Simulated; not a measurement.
# LiIrI6, a composed functional: a self-consistent calculation at fixed positions

Program: an electronic-structure code (development build), plane waves with its own PAW datasets. The cell is a known structure type with other elements put in, at an estimated volume. It was generated, and needn't be a real material.

## Input

Lengths are in Å, energies in eV and positions fractional. Keys for the starting density, mixing and convergence are left out.

```yaml
crystal:
  lattice:
    - [3.69432729, 6.39876108, 0.0]
    - [-3.69432729, 6.39876108, 0.0]
    - [-3.69432729, 2.13291571, 6.63032621]
  atoms:
    - { symbol: Li, position: [0.5, 0.0, 0.5] }
    - { symbol: Ir, position: [0.0, 0.0, 0.0] }
    - { symbol: I, position: [0.238, 0.1248, 0.7609] }
    - { symbol: I, position: [0.6372, 0.4771, 0.7609] }
    - { symbol: I, position: [0.8857, 0.8763, 0.7609] }
    - { symbol: I, position: [0.762, 0.8752, 0.2391] }
    - { symbol: I, position: [0.3628, 0.5229, 0.2391] }
    - { symbol: I, position: [0.1143, 0.1237, 0.2391] }
kpoints:
  mp_grid: { grid: [3, 4, 3], shift: [0.5, 0.5, 0.0] }
magnetization:
  spin_polarized: false
scf:
  occupations: { method: fermi_dirac }
  lower_state_search: "off"
hamiltonian:
  pseudopotentials: { kind: paw }
  xc: { exchange: slater, correlation: lda }
basis:
  ecutwfc: 420
```

## Result

- Free energy: -56001.1188 eV per cell, -7000.1399 eV per atom (its zero depends on the PAW datasets)
- Energy extrapolated to zero smearing: -56000.9417 eV per cell
- Valence electrons: 122
- k-points at the start of the run: 18
- Spin: not polarised

Electrons near each atom are the smooth valence density's integral over a sphere (radii in Å: Li 1.40, Ir 1.40, I 1.40). The spheres may overlap, only waves up to 11 Å⁻¹ are summed, and the values aren't ionic charges.

| Atom | Electrons |
|---|---|
| Li 1 | 2.47 |
| Ir 2 | 15.74 |
| I 3 | 15.01 |
| I 4 | 15.01 |
| I 5 | 15.01 |
| I 6 | 15.01 |
| I 7 | 15.01 |
| I 8 | 15.01 |

Long-wave Fourier components of the smooth valence density, as its integral over the cell times exp(-iG·r), in electrons:

| h k l | d, Å | Re | Im |
|---|---|---|---|
| 0 0 1 | 6.630 | 18.7 | 0.00 |
| 0 1 1 | 6.091 | 17.4 | 0.00 |
| 1 1 0 | 6.091 | 17.4 | 0.00 |
| 1 0 0 | 6.091 | 17.4 | 0.00 |
| 0 1 0 | 5.381 | 28.5 | 0.00 |
| 1 0 -1 | 5.381 | 28.5 | 0.00 |
| 1 1 1 | 5.381 | 28.5 | 0.00 |
| 0 1 2 | 3.926 | 4.12 | 0.00 |
| 1 1 -1 | 3.926 | 4.12 | 0.00 |
| 1 0 1 | 3.926 | 4.12 | 0.00 |
| 1 2 1 | 3.694 | -19.2 | 0.00 |
| 1 -1 -1 | 3.694 | -19.2 | 0.00 |
| 2 1 0 | 3.694 | -19.2 | 0.00 |
| 0 1 -1 | 3.378 | 6.42 | 0.00 |

This state isn't known to be the ground state.
